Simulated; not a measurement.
# N5Bi2Cl, r2SCAN: a self-consistent calculation at fixed positions

Program: an electronic-structure code (development build), plane waves with its own PAW datasets. The cell is a known structure type with other elements put in, then strained and with its atoms displaced. It was generated, and needn't be a real material.

## Input

Lengths are in Å, energies in eV and positions fractional. Keys for the starting density, mixing and convergence are left out.

```yaml
crystal:
  lattice:
    - [3.715806, 0.007606, 0.143432]
    - [0.007606, 3.82904, -0.110905]
    - [0.330948, -0.255897, 8.466471]
  atoms:
    - { symbol: "N", position: [0.997399, 0.000375, 0.003082] }
    - { symbol: Bi, position: [0.505637, 0.538088, 0.706087] }
    - { symbol: Bi, position: [0.463575, 0.528149, 0.267384] }
    - { symbol: Cl, position: [0.987701, 0.986624, 0.506301] }
    - { symbol: "N", position: [0.542756, 0.014532, 0.849077] }
    - { symbol: "N", position: [0.984014, 0.541616, 0.834054] }
    - { symbol: "N", position: [0.504298, 0.016805, 0.169526] }
    - { symbol: "N", position: [0.981379, 0.521315, 0.148506] }
kpoints:
  mp_grid: { grid: [5, 5, 2], shift: [0.5, 0.0, 0.0] }
magnetization:
  spin_polarized: false
scf:
  occupations: { method: fermi_dirac }
  lower_state_search: "off"
hamiltonian:
  pseudopotentials: { kind: paw }
  xc: r2scan
basis:
  ecutwfc: 500
```

## Result

- Free energy: -27812.2550 eV per cell, -3476.5319 eV per atom (its zero depends on the PAW datasets)
- Energy extrapolated to zero smearing: -27812.1766 eV per cell
- Valence electrons: 62
- k-points at the start of the run: 26
- Spin: not polarised

Electrons near each atom are the smooth valence density's integral over a sphere (radii in Å: N 1.02, Bi 1.40, Cl 1.28). The spheres may overlap, only waves up to 11 Å⁻¹ are summed, and the values aren't ionic charges.

| Atom | Electrons |
|---|---|
| N 1 | 4.04 |
| Bi 2 | 12.98 |
| Bi 3 | 13.18 |
| Cl 4 | 6.25 |
| N 5 | 4.47 |
| N 6 | 4.57 |
| N 7 | 4.66 |
| N 8 | 4.63 |

Long-wave Fourier components of the smooth valence density, as its integral over the cell times exp(-iG·r), in electrons:

| h k l | d, Å | Re | Im |
|---|---|---|---|
| 0 0 1 | 8.436 | 3.45 | -0.28 |
| 0 0 2 | 4.218 | -16.7 | -3.71 |
| 0 1 0 | 3.824 | -10.5 | 5.10 |
| 1 0 0 | 3.707 | -10.5 | 0.53 |
| 0 1 -1 | 3.563 | 3.61 | -0.86 |
| 1 0 1 | 3.496 | -0.11 | 1.65 |
| 0 1 1 | 3.408 | 1.66 | -0.69 |
| 1 0 -1 | 3.301 | 5.80 | 0.16 |
| 0 1 -2 | 2.921 | 19.4 | -5.36 |
| 1 0 2 | 2.899 | 20.1 | 2.63 |
| 0 0 3 | 2.812 | -4.57 | 2.31 |
| 0 1 2 | 2.753 | 18.8 | -0.34 |
| 1 0 -2 | 2.683 | 18.5 | -0.37 |
| 1 1 0 | 2.672 | 7.48 | 0.98 |

This state isn't known to be the ground state.
